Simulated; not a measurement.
# Y3Tl3Mg3, HSE06: a self-consistent calculation at fixed positions

Program: an electronic-structure code (development build), plane waves with its own PAW datasets. The cell is a known structure type with other elements put in, at an estimated volume. It was generated, and needn't be a real material.

## Input

Lengths are in Å, energies in eV and positions fractional. Keys for the starting density, mixing and convergence are left out.

```yaml
crystal:
  lattice:
    - [4.071894, 7.052726, 0.0]
    - [-4.071894, 7.052726, 0.0]
    - [0.0, 0.0, 4.398772]
  atoms:
    - { symbol: "Y", position: [0.595, 0.405, 0.5] }
    - { symbol: "Y", position: [0.405, 0.0, 0.5] }
    - { symbol: "Y", position: [0.0, 0.595, 0.5] }
    - { symbol: Tl, position: [0.3333, 0.3334, 0.0] }
    - { symbol: Tl, position: [0.6667, 0.6666, 0.0] }
    - { symbol: Tl, position: [0.0, 0.0, 0.5] }
    - { symbol: Mg, position: [0.25, 0.75, 0.0] }
    - { symbol: Mg, position: [0.75, 0.0, 0.0] }
    - { symbol: Mg, position: [0.0, 0.25, 0.0] }
kpoints:
  mp_grid: { grid: [2, 2, 3], shift: [0, 0, 0] }
magnetization:
  spin_polarized: false
scf:
  occupations: { method: fermi_dirac, width: 0.0848 }
hamiltonian:
  pseudopotentials: { kind: paw }
  xc: hse06
basis:
  ecutwfc: 420
```

## Result

The hybrid ran on the mesh above. Its free energy and density were then corrected to a 3×3×4 mesh, by adding the change that a PBE run showed between the two meshes.

- Free energy: -51671.6497 eV per cell, -5741.2944 eV per atom (its zero depends on the PAW datasets)
- Valence electrons: 102
- k-points at the start of the run: 6
- Spin: not polarised

Electrons near each atom are the smooth valence density's integral over a sphere (radii in Å: Y 1.40, Tl 1.40, Mg 1.40). The spheres may overlap, only waves up to 11 Å⁻¹ are summed, and the values aren't ionic charges.

| Atom | Electrons |
|---|---|
| Y 1 | 8.67 |
| Y 2 | 8.67 |
| Y 3 | 8.67 |
| Tl 4 | 11.43 |
| Tl 5 | 11.43 |
| Tl 6 | 11.45 |
| Mg 7 | 8.84 |
| Mg 8 | 8.83 |
| Mg 9 | 8.84 |

Long-wave Fourier components of the smooth valence density, as its integral over the cell times exp(-iG·r), in electrons:

| h k l | d, Å | Re | Im |
|---|---|---|---|
| 0 1 0 | 7.053 | 3.07 | 0.00 |
| 1 0 0 | 7.053 | 3.08 | 0.00 |
| 1 1 0 | 7.053 | 3.08 | 0.00 |
| 0 0 1 | 4.399 | 12.3 | 0.00 |
| 1 -1 0 | 4.072 | 10.5 | 1.79 |
| 1 2 0 | 4.072 | 10.5 | 1.79 |
| 2 1 0 | 4.072 | 10.5 | -1.79 |
| 0 1 1 | 3.732 | -5.10 | 0.00 |
| 0 1 -1 | 3.732 | -5.10 | 0.00 |
| 1 0 1 | 3.732 | -5.09 | 0.00 |
| 1 0 -1 | 3.732 | -5.09 | 0.00 |
| 1 1 1 | 3.732 | -5.09 | 0.00 |
| 1 1 -1 | 3.732 | -5.09 | 0.00 |
| 0 2 0 | 3.526 | 2.88 | 0.00 |

This state isn't known to be the ground state.
